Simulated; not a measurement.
# Tm4Se4, PBE: a self-consistent calculation at fixed positions

Program: an electronic-structure code (development build), plane waves with its own PAW datasets. The cell is strained, with displaced atoms. It was generated, and needn't be a real material.

## Input

Lengths are in Å, energies in eV and positions fractional. Keys for the starting density, mixing and convergence are left out.

```yaml
crystal:
  lattice:
    - [-5.491519, 0.066072, 0.009757]
    - [-0.009757, 0.041016, 5.560549]
    - [-2.81671, 5.495112, 2.82617]
  atoms:
    - { symbol: Tm, position: [0.23748, 0.202872, 0.527709] }
    - { symbol: Tm, position: [0.728227, 0.727626, 0.503024] }
    - { symbol: Tm, position: [0.023716, 0.543778, 0.979176] }
    - { symbol: Tm, position: [0.501211, 0.983282, 0.982939] }
    - { symbol: Se, position: [0.007438, 0.960328, 0.015783] }
    - { symbol: Se, position: [0.50357, 0.48154, 0.006174] }
    - { symbol: Se, position: [0.266379, 0.745418, 0.482871] }
    - { symbol: Se, position: [0.736438, 0.239696, 0.501976] }
kpoints:
  mp_grid: { grid: [4, 4, 4], shift: [0.0, 0.0, 0.0] }
magnetization:
  spin_polarized: false
scf:
  occupations: { method: fermi_dirac }
  lower_state_search: "off"
hamiltonian:
  pseudopotentials: { kind: paw }
  xc: pbe
basis:
  ecutwfc: 420
```

## Result

- Free energy: -73535.2555 eV per cell, -9191.9069 eV per atom (its zero depends on the PAW datasets)
- Energy extrapolated to zero smearing: -73534.5999 eV per cell
- Valence electrons: 156
- k-points at the start of the run: 36
- Spin: not polarised

Electrons near each atom are the smooth valence density's integral over a sphere (radii in Å: Tm 1.40, Se 1.40). The spheres may overlap, only waves up to 11 Å⁻¹ are summed, and the values aren't ionic charges.

| Atom | Electrons |
|---|---|
| Tm 1 | 21.09 |
| Tm 2 | 21.14 |
| Tm 3 | 21.17 |
| Tm 4 | 21.15 |
| Se 5 | 15.51 |
| Se 6 | 15.31 |
| Se 7 | 15.39 |
| Se 8 | 15.38 |

Long-wave Fourier components of the smooth valence density, as the integral over the cell of the density times exp(-iG·r), in electrons:

| h k l | d, Å | Re | Im |
|---|---|---|---|
| 0 0 1 | 5.440 | 0.03 | 5.36 |
| 0 1 1 | 4.981 | 0.78 | 8.08 |
| 1 0 1 | 4.950 | 5.08 | -3.39 |
| 0 1 0 | 4.921 | 3.75 | 9.87 |
| 1 0 0 | 4.855 | -3.94 | -3.18 |
| 1 1 1 | 3.913 | 0.23 | 9.62 |
| 1 -1 0 | 3.900 | -0.73 | -8.26 |
| 1 1 2 | 3.219 | -18.7 | -3.46 |
| 1 -1 1 | 3.180 | -19.2 | -4.04 |
| 1 -1 -1 | 3.160 | -20.1 | -1.58 |
| 1 1 0 | 3.136 | -17.0 | -1.11 |
| 1 0 2 | 3.060 | -5.31 | -2.53 |
| 0 1 2 | 3.058 | -5.55 | 5.03 |
| 0 1 -1 | 3.017 | -5.64 | 6.80 |

This state isn't known to be the ground state. Spin polarisation was switched off, and a magnetic state may lie much lower.
